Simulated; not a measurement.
# S6LiCe2, PBE: a self-consistent calculation at fixed positions

Program: an electronic-structure code (development build), plane waves with its own PAW datasets. The cell is a known structure type with other elements put in, then strained and with its atoms displaced. It was generated, and needn't be a real material.

## Input

Lengths are in Å, energies in eV and positions fractional. Keys for the starting density, mixing and convergence are left out.

```yaml
crystal:
  lattice:
    - [-0.00793, 3.458947, -3.9e-05]
    - [6.183136, -1.743756, 0.044544]
    - [-1.720702, 1.733393, -9.514929]
  atoms:
    - { symbol: S, position: [0.984217, 0.762202, 0.758126] }
    - { symbol: S, position: [0.981577, 0.21984, 0.226925] }
    - { symbol: Li, position: [0.011371, 0.992619, 0.011665] }
    - { symbol: S, position: [0.783155, 0.6917, 0.118122] }
    - { symbol: S, position: [0.199081, 0.299618, 0.879898] }
    - { symbol: Ce, position: [0.284811, 0.913343, 0.294445], spin: 1.0 }
    - { symbol: Ce, position: [0.688371, 0.07419, 0.703493], spin: 1.0 }
    - { symbol: S, position: [0.337994, 0.218149, 0.526461] }
    - { symbol: S, position: [0.654056, 0.786156, 0.458756] }
kpoints:
  mp_grid: { grid: [5, 3, 2], shift: [0.0, 0.5, 0.0] }
magnetization:
  spin_polarized: true
scf:
  occupations: { method: fermi_dirac, width: 0.0338 }
hamiltonian:
  pseudopotentials: { kind: paw }
  xc: pbe
basis:
  ecutwfc: 420
```

## Result

- Free energy: -18775.5536 eV per cell, -2086.1726 eV per atom (its zero depends on the PAW datasets)
- Energy extrapolated to zero smearing: -18775.5288 eV per cell
- Valence electrons: 63
- k-points at the start of the run: 16
- Spin: collinear, with every site's spin moment under 0.01 μB

Electrons near each atom are the smooth valence density's integral over a sphere (radii in Å: S 1.32, Li 1.40, Ce 1.40). The spheres may overlap, only waves up to 11 Å⁻¹ are summed, and the values aren't ionic charges.

| Atom | Electrons |
|---|---|
| S 1 | 5.17 |
| S 2 | 5.19 |
| Li 3 | 3.04 |
| S 4 | 5.27 |
| S 5 | 5.24 |
| Ce 6 | 9.64 |
| Ce 7 | 9.55 |
| S 8 | 5.30 |
| S 9 | 5.39 |

Long-wave Fourier components of the smooth valence density, as its integral over the cell times exp(-iG·r), in electrons:

| h k l | d, Å | Re | Im |
|---|---|---|---|
| 0 0 1 | 9.502 | -4.90 | -0.66 |
| 0 1 0 | 6.073 | 18.6 | 0.70 |
| 0 1 -1 | 5.609 | -12.9 | 0.05 |
| 0 0 2 | 4.751 | -11.0 | -0.58 |
| 0 1 1 | 4.736 | 0.68 | -0.69 |
| 0 1 -2 | 4.130 | -7.01 | -0.39 |
| 0 1 2 | 3.446 | -6.84 | -0.98 |
| 1 -1 1 | 3.309 | 1.25 | -0.26 |
| 1 0 0 | 3.301 | 3.25 | 0.27 |
| 1 -1 0 | 3.253 | 4.49 | -0.21 |
| 1 0 1 | 3.245 | 3.42 | -0.34 |
| 0 0 3 | 3.167 | -0.54 | -1.25 |
| 0 2 -1 | 3.061 | -3.09 | -0.66 |
| 0 1 -3 | 3.049 | -1.28 | 1.77 |

This state isn't known to be the ground state. An open f shell has many self-consistent states, and a run often ends in a higher one.
